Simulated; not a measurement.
# Al4B4O12, a composed functional: a self-consistent calculation at fixed positions

Program: an electronic-structure code (development build), plane waves with its own PAW datasets. The cell is strained, with displaced atoms. It was generated, and needn't be a real material.

## Input

Lengths are in Å, energies in eV and positions fractional. Keys for the starting density, mixing and convergence are left out.

```yaml
crystal:
  lattice:
    - [6.792243, 3.938738, 0.099667]
    - [-2.252975, 3.919501, 0.026946]
    - [-2.221207, 1.356777, 4.620519]
  atoms:
    - { symbol: Al, position: [0.002094, 0.01121, 0.004149] }
    - { symbol: Al, position: [0.492539, 0.495837, 0.031617] }
    - { symbol: Al, position: [0.266546, 0.232413, 0.515456] }
    - { symbol: Al, position: [0.751475, 0.761526, 0.493325] }
    - { symbol: B, position: [0.150979, 0.616676, 0.75514] }
    - { symbol: B, position: [0.636792, 0.133096, 0.749169] }
    - { symbol: B, position: [0.367754, 0.854781, 0.242093] }
    - { symbol: B, position: [0.886515, 0.373846, 0.232731] }
    - { symbol: O, position: [0.476223, 0.246278, 0.747828] }
    - { symbol: O, position: [0.980945, 0.771174, 0.763416] }
    - { symbol: O, position: [0.140819, 0.315896, 0.76605] }
    - { symbol: O, position: [0.613117, 0.815411, 0.74956] }
    - { symbol: O, position: [0.284434, 0.764676, 0.7518] }
    - { symbol: O, position: [0.781586, 0.266882, 0.73652] }
    - { symbol: O, position: [0.036881, 0.236354, 0.253374] }
    - { symbol: O, position: [0.540428, 0.738624, 0.225829] }
    - { symbol: O, position: [0.381523, 0.177994, 0.238215] }
    - { symbol: O, position: [0.871313, 0.681421, 0.267264] }
    - { symbol: O, position: [0.223416, 0.727891, 0.263255] }
    - { symbol: O, position: [0.720852, 0.207726, 0.254024] }
kpoints:
  mp_grid: { grid: [3, 5, 4], shift: [0.5, 0.5, 0.0] }
magnetization:
  spin_polarized: false
scf:
  occupations: { method: fermi_dirac }
  lower_state_search: "off"
hamiltonian:
  pseudopotentials: { kind: paw }
  xc: { exchange: r2scan, correlation: pbe }
total_charge: -1
basis:
  ecutwfc: 500
```

## Result

- Free energy: -9623.1449 eV per cell, -481.1572 eV per atom (its zero depends on the PAW datasets)
- Energy extrapolated to zero smearing: -9623.0838 eV per cell
- Valence electrons: 97
- k-points at the start of the run: 31
- Spin: not polarised

Electrons near each atom are the smooth valence density's integral over a sphere (radii in Å: Al 1.40, B 1.15, O 0.95). The spheres may overlap, only waves up to 11 Å⁻¹ are summed, and the values aren't ionic charges.

| Atom | Electrons |
|---|---|
| Al 1 | 3.10 |
| Al 2 | 3.78 |
| Al 3 | 3.31 |
| Al 4 | 3.49 |
| B 5 | 5.71 |
| B 6 | 5.58 |
| B 7 | 5.18 |
| B 8 | 4.93 |
| O 9 | 6.05 |
| O 10 | 5.90 |
| O 11 | 6.06 |
| O 12 | 5.96 |
| O 13 | 6.18 |
| O 14 | 6.09 |
| O 15 | 6.08 |
| O 16 | 5.99 |
| O 17 | 6.03 |
| O 18 | 5.97 |
| O 19 | 6.10 |
| O 20 | 5.96 |

Long-wave Fourier components of the smooth valence density, as its integral over the cell times exp(-iG·r), in electrons:

| h k l | d, Å | Re | Im |
|---|---|---|---|
| 1 0 0 | 7.604 | -1.31 | -0.84 |
| 0 0 1 | 4.622 | 0.80 | -0.11 |
| 1 0 -1 | 4.477 | -1.87 | -0.51 |
| 0 1 1 | 4.080 | 0.37 | 0.24 |
| 0 1 0 | 4.042 | 1.44 | 0.14 |
| 2 0 0 | 3.802 | -0.72 | -0.92 |
| 1 -1 -1 | 3.762 | 1.36 | 1.92 |
| 1 1 0 | 3.753 | -1.93 | 0.76 |
| 1 0 1 | 3.574 | 0.53 | -1.57 |
| 1 1 1 | 3.449 | -10.2 | 0.25 |
| 1 -1 0 | 3.410 | -10.6 | 1.26 |
| 2 0 -1 | 3.379 | -6.19 | -0.49 |
| 2 1 0 | 2.944 | 1.13 | 0.33 |
| 2 -1 -1 | 2.938 | -2.26 | -2.31 |

This state isn't known to be the ground state.
